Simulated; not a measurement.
# NbNCo3, a composed functional: a self-consistent calculation at fixed positions

Program: an electronic-structure code (development build), plane waves with its own PAW datasets. The cell is a known structure type with other elements put in, at an estimated volume. It was generated, and needn't be a real material.

## Input

Lengths are in Å, energies in eV and positions fractional. Keys for the starting density, mixing and convergence are left out.

```yaml
crystal:
  lattice:
    - [3.80957437, 0.0, 0.0]
    - [0.0, 3.80957437, 0.0]
    - [0.0, 0.0, 3.80957437]
  atoms:
    - { symbol: Nb, position: [0.0, 0.0, 0.0], spin: 1.0 }
    - { symbol: "N", position: [0.5, 0.5, 0.5] }
    - { symbol: Co, position: [0.0, 0.5, 0.5], spin: 3.0 }
    - { symbol: Co, position: [0.5, 0.0, 0.5], spin: 3.0 }
    - { symbol: Co, position: [0.5, 0.5, 0.0], spin: 3.0 }
kpoints:
  mp_grid: { grid: [5, 5, 5], shift: [0, 0, 0] }
magnetization:
  spin_polarized: true
scf:
  occupations: { method: fermi_dirac }
hamiltonian:
  pseudopotentials: { kind: paw }
  xc:
    exchange: pbe
    correlation: pbe
    exx: { coeff: 0.243, omega: 0.124 }
basis:
  ecutwfc: 420
```

## Result

- Free energy: -20309.7648 eV per cell, -4061.9530 eV per atom (its zero depends on the PAW datasets)
- Energy extrapolated to zero smearing: -20309.7393 eV per cell
- Valence electrons: 69
- k-points at the start of the run: 10
- Spin: collinear
- Total spin moment of the cell: about 5.0 μB

Electrons near each atom are the smooth valence density's integral over a sphere (radii in Å: Nb 1.40, N 1.02, Co 1.39). The spheres may overlap, only waves up to 11 Å⁻¹ are summed, and the values aren't ionic charges. The spin moments are the program's own, from other spheres that don't overlap.

| Atom | Electrons | Spin moment, μB |
|---|---|---|
| Nb 1 | 11.46 | 0.52 |
| N 2 | 5.17 | 0.10 |
| Co 3 | 17.46 | 1.41 |
| Co 4 | 17.46 | 1.41 |
| Co 5 | 17.50 | 1.39 |

Long-wave Fourier components of the smooth valence density, as its integral over the cell times exp(-iG·r), in electrons:

| h k l | d, Å | Re | Im |
|---|---|---|---|
| 0 0 1 | 3.810 | -9.30 | 0.00 |
| 0 1 0 | 3.810 | -9.32 | 0.00 |
| 1 0 0 | 3.810 | -9.32 | 0.00 |
| 0 1 1 | 2.694 | -3.04 | 0.00 |
| 0 1 -1 | 2.694 | -3.04 | 0.00 |
| 1 0 1 | 2.694 | -3.04 | 0.00 |
| 1 0 -1 | 2.694 | -3.04 | 0.00 |
| 1 1 0 | 2.694 | -3.02 | 0.00 |
| 1 -1 0 | 2.694 | -3.02 | 0.00 |
| 1 1 1 | 2.200 | 32.9 | 0.00 |
| 1 1 -1 | 2.200 | 32.9 | 0.00 |
| 1 -1 1 | 2.200 | 32.9 | 0.00 |
| 1 -1 -1 | 2.200 | 32.9 | 0.00 |
| 0 0 2 | 1.905 | 32.8 | 0.00 |

This state isn't known to be the ground state.
